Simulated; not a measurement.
# NOAsH4, PBE: a self-consistent calculation at fixed positions

Program: an electronic-structure code (development build), plane waves with its own PAW datasets. The system is an isolated atom, molecule or cluster in a periodic box.

## Input

Lengths are in Å, energies in eV and positions fractional. Keys for the starting density, mixing and convergence are left out.

```yaml
crystal:
  lattice:
    - [13.975512, 0.0, 0.0]
    - [0.0, 14.137246, 0.0]
    - [0.0, 0.0, 13.883988]
  atoms:
    - { symbol: "N", position: [0.449191295, 0.56418488, 0.464116137] }
    - { symbol: O, position: [0.528473395, 0.560781004, 0.519365747] }
    - { symbol: As, position: [0.592142707, 0.450683361, 0.500331091] }
    - { symbol: H, position: [0.396707051, 0.607831385, 0.494561631] }
    - { symbol: H, position: [0.468651532, 0.600986636, 0.399322164] }
    - { symbol: H, position: [0.505669498, 0.392168615, 0.47142093] }
    - { symbol: H, position: [0.603292949, 0.417160399, 0.600677836] }
kpoints:
  mp_grid: { grid: [1, 1, 1], shift: [0.0, 0.0, 0.0] }
magnetization:
  spin_polarized: false
scf:
  occupations: { method: fermi_dirac }
  lower_state_search: "off"
hamiltonian:
  pseudopotentials: { kind: paw }
  xc: pbe
basis:
  ecutwfc: 420
```

## Result

- Free energy: -5868.1627 eV per cell, -838.3090 eV per atom (its zero depends on the PAW datasets)
- Energy extrapolated to zero smearing: -5868.1627 eV per cell
- Valence electrons: 30
- k-points at the start of the run: 1
- Spin: not polarised

Electrons near each atom are the smooth valence density's integral over a sphere (radii in Å: N 1.02, O 0.95, As 1.40, H 0.66). The spheres may overlap, only waves up to 11 Å⁻¹ are summed, and the values aren't ionic charges.

| Atom | Electrons |
|---|---|
| N 1 | 5.56 |
| O 2 | 5.93 |
| As 3 | 14.67 |
| H 4 | 0.91 |
| H 5 | 0.88 |
| H 6 | 0.70 |
| H 7 | 0.73 |

Long-wave Fourier components of the smooth valence density, as its integral over the cell times exp(-iG·r), in electrons:

| h k l | d, Å | Re | Im |
|---|---|---|---|
| 0 1 0 | 14.137 | -27.2 | -0.28 |
| 1 0 0 | 13.976 | -26.2 | 7.41 |
| 0 0 1 | 13.884 | -28.8 | -0.53 |
| 1 1 0 | 9.939 | 27.0 | -7.29 |
| 1 -1 0 | 9.939 | 20.4 | -6.67 |
| 0 1 1 | 9.906 | 26.8 | 0.74 |
| 0 1 -1 | 9.906 | 25.5 | -0.11 |
| 1 0 1 | 9.850 | 24.3 | -6.65 |
| 1 0 -1 | 9.850 | 26.1 | -7.74 |
| 1 1 1 | 8.082 | -25.7 | 6.51 |
| 1 1 -1 | 8.082 | -26.2 | 7.56 |
| 1 -1 1 | 8.082 | -18.4 | 6.20 |
| 1 -1 -1 | 8.082 | -21.1 | 6.88 |
| 0 2 0 | 7.069 | 19.7 | 0.74 |

This state isn't known to be the ground state.
